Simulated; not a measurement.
# GeMn3, PBEsol with spin-orbit coupling: a self-consistent calculation at fixed positions

Program: an electronic-structure code (development build), plane waves with its own PAW datasets. The cell is a known structure type with other elements put in, at an estimated volume. It was generated, and needn't be a real material.

## Input

Lengths are in Å, energies in eV and positions fractional. Keys for the starting density, mixing and convergence are left out.

```yaml
crystal:
  lattice:
    - [0.0, 2.897164, 2.897164]
    - [2.897164, 0.0, 2.897164]
    - [2.897164, 2.897164, 0.0]
  atoms:
    - { symbol: Ge, position: [0.0, 0.0, 0.0] }
    - { symbol: Mn, position: [0.5, 0.5, 0.5] }
    - { symbol: Mn, position: [0.25, 0.25, 0.25] }
    - { symbol: Mn, position: [0.75, 0.75, 0.75] }
kpoints:
  mp_grid: { grid: [5, 5, 5], shift: [0.0, 0.0, 0.0] }
magnetization:
  noncollinear: true
  spin_orbit: true
scf:
  occupations: { method: fermi_dirac }
hamiltonian:
  pseudopotentials: { kind: paw_fr }
  xc: pbesol
basis:
  ecutwfc: 420
```

## Result

- Free energy: -15860.2443 eV per cell, -3965.0611 eV per atom (its zero depends on the PAW datasets)
- Energy extrapolated to zero smearing: -15860.1245 eV per cell
- Valence electrons: 59
- k-points at the start of the run: 10
- Spin: spinor wavefunctions, with every site's spin moment under 0.01 μB

Electrons near each atom are the smooth valence density's integral over a sphere (radii in Å: Ge 1.40, Mn 1.40). The spheres may overlap, only waves up to 11 Å⁻¹ are summed, and the values aren't ionic charges.

| Atom | Electrons |
|---|---|
| Ge 1 | 13.37 |
| Mn 2 | 14.78 |
| Mn 3 | 14.89 |
| Mn 4 | 14.89 |

Long-wave Fourier components of the smooth valence density, as the integral over the cell of the density times exp(-iG·r), in electrons:

| h k l | d, Å | Re | Im |
|---|---|---|---|
| 1 1 1 | 3.345 | -0.83 | 0.00 |
| 0 0 1 | 3.345 | -0.83 | 0.00 |
| 0 1 0 | 3.345 | -0.83 | 0.00 |
| 1 0 0 | 3.345 | -0.83 | 0.00 |
| 0 1 1 | 2.897 | -0.77 | 0.00 |
| 1 0 1 | 2.897 | -0.77 | 0.00 |
| 1 1 0 | 2.897 | -0.77 | 0.00 |
| 1 1 2 | 2.049 | 30.3 | 0.00 |
| 1 2 1 | 2.049 | 30.3 | 0.00 |
| 1 -1 0 | 2.049 | 30.3 | 0.00 |
| 2 1 1 | 2.049 | 30.3 | 0.00 |
| 0 1 -1 | 2.049 | 30.3 | 0.00 |
| 1 0 -1 | 2.049 | 30.3 | 0.00 |
| 0 1 2 | 1.747 | 0.14 | 0.00 |

A later search on this cell and these settings reached a state 152 meV per atom lower, so the state above isn't the ground state.
